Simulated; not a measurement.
# Fe2P2, PBE: a self-consistent calculation at fixed positions

Program: an electronic-structure code (development build), plane waves with its own PAW datasets. The cell is a known structure type with other elements put in, at an estimated volume. It was generated, and needn't be a real material.

## Input

Lengths are in Å, energies in eV and positions fractional. Keys for the starting density, mixing and convergence are left out.

```yaml
crystal:
  lattice:
    - [2.47930805, 2.47930805, 0.0]
    - [-2.47930805, 2.47930805, 0.0]
    - [0.0, 0.0, 4.95861609]
  atoms:
    - { symbol: Fe, position: [0.0, 0.0, 0.0], spin: 5.0 }
    - { symbol: Fe, position: [0.5, 0.5, 0.5], spin: -5.0 }
    - { symbol: P, position: [0.0, 0.0, 0.5] }
    - { symbol: P, position: [0.5, 0.5, 0.0] }
kpoints:
  mp_grid: { grid: [5, 5, 4], shift: [0.5, 0.5, 0.0] }
magnetization:
  spin_polarized: true
scf:
  occupations: { method: fermi_dirac, width: 0.0111 }
hamiltonian:
  pseudopotentials: { kind: paw }
  xc: pbe
basis:
  ecutwfc: 420
```

## Result

- Free energy: -10471.8770 eV per cell, -2617.9693 eV per atom (its zero depends on the PAW datasets)
- Energy extrapolated to zero smearing: -10471.8764 eV per cell
- Valence electrons: 42
- k-points at the start of the run: 18
- Spin: collinear
- Total spin moment of the cell: about 0.0 μB

Electrons near each atom are the smooth valence density's integral over a sphere (radii in Å: Fe 1.40, P 1.39). The spheres may overlap, only waves up to 11 Å⁻¹ are summed, and the values aren't ionic charges. The spin moments are the program's own, from other spheres that don't overlap.

| Atom | Electrons | Spin moment, μB |
|---|---|---|
| Fe 1 | 15.54 | 2.50 |
| Fe 2 | 15.54 | -2.50 |
| P 3 | 4.56 | -0.06 |
| P 4 | 4.56 | 0.06 |

Long-wave Fourier components of the smooth valence density, as its integral over the cell times exp(-iG·r), in electrons:

| h k l | d, Å | Re | Im |
|---|---|---|---|
| 0 1 1 | 2.863 | 19.0 | 0.00 |
| 0 1 -1 | 2.863 | 19.0 | 0.00 |
| 1 0 1 | 2.863 | 19.0 | 0.00 |
| 1 0 -1 | 2.863 | 19.0 | 0.00 |
| 1 1 0 | 2.479 | 22.1 | 0.00 |
| 1 -1 0 | 2.479 | 22.1 | 0.00 |
| 0 0 2 | 2.479 | 22.0 | 0.00 |
| 0 2 0 | 1.753 | 14.6 | 0.00 |
| 2 0 0 | 1.753 | 14.6 | 0.00 |
| 1 1 2 | 1.753 | 14.6 | 0.00 |
| 1 1 -2 | 1.753 | 14.6 | 0.00 |
| 1 -1 2 | 1.753 | 14.6 | 0.00 |
| 1 -1 -2 | 1.753 | 14.6 | 0.00 |
| 1 2 1 | 1.495 | 12.3 | 0.00 |

This state isn't known to be the ground state.
